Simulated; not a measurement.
# Pd5Sr, a composed functional: a self-consistent calculation at fixed positions

Program: an electronic-structure code (development build), plane waves with its own PAW datasets. The cell is a slab in vacuum. It was generated, and needn't be a real material.

## Input

Lengths are in Å, energies in eV and positions fractional. Keys for the starting density, mixing and convergence are left out.

```yaml
crystal:
  lattice:
    - [5.323522, 0.0, 0.0]
    - [2.654517, 4.652027, 0.0]
    - [0.0, 0.0, 11.830717]
  atoms:
    - { symbol: Pd, position: [0.312711, 0.339344, 0.097065] }
    - { symbol: Pd, position: [0.675522, 0.652996, 0.087456] }
    - { symbol: Sr, position: [0.001973, 0.983813, 0.09404] }
    - { symbol: Pd, position: [0.498478, 0.506155, 0.271077] }
    - { symbol: Pd, position: [0.501527, 0.996499, 0.267821] }
    - { symbol: Pd, position: [0.998396, 0.489402, 0.27775] }
kpoints:
  mp_grid: { grid: [4, 4, 1], shift: [0.5, 0.0, 0.0] }
magnetization:
  spin_polarized: false
scf:
  occupations: { method: fermi_dirac }
  lower_state_search: "off"
hamiltonian:
  pseudopotentials: { kind: paw }
  xc: { exchange: r2scan, correlation: pbe }
basis:
  ecutwfc: 500
```

## Result

- Free energy: -38478.3574 eV per cell, -6413.0596 eV per atom (its zero depends on the PAW datasets)
- Energy extrapolated to zero smearing: -38478.2399 eV per cell
- Valence electrons: 100
- k-points at the start of the run: 8
- Spin: not polarised

Electrons near each atom are the smooth valence density's integral over a sphere (radii in Å: Pd 1.40, Sr 1.40). The spheres may overlap, only waves up to 11 Å⁻¹ are summed, and the values aren't ionic charges.

| Atom | Electrons |
|---|---|
| Pd 1 | 17.32 |
| Pd 2 | 17.27 |
| Sr 3 | 8.05 |
| Pd 4 | 17.29 |
| Pd 5 | 17.30 |
| Pd 6 | 17.28 |

Long-wave Fourier components of the smooth valence density, as its integral over the cell times exp(-iG·r), in electrons:

| h k l | d, Å | Re | Im |
|---|---|---|---|
| 0 0 1 | 11.831 | 29.6 | -76.3 |
| 0 0 2 | 5.915 | -30.4 | -23.5 |
| 0 1 0 | 4.652 | -24.6 | 0.21 |
| 1 0 0 | 4.624 | -20.5 | -0.40 |
| 1 1 0 | 4.617 | -23.7 | -2.11 |
| 0 1 1 | 4.329 | -5.92 | 20.0 |
| 0 1 -1 | 4.329 | -4.89 | -18.6 |
| 1 0 1 | 4.306 | -4.65 | 17.3 |
| 1 0 -1 | 4.306 | -3.04 | -17.4 |
| 1 1 1 | 4.301 | -6.54 | 18.5 |
| 1 1 -1 | 4.301 | -4.03 | -19.4 |
| 0 0 3 | 3.944 | 10.7 | 4.54 |
| 0 1 2 | 3.657 | 8.33 | 4.62 |
| 0 1 -2 | 3.657 | 8.74 | -1.91 |

This state isn't known to be the ground state.
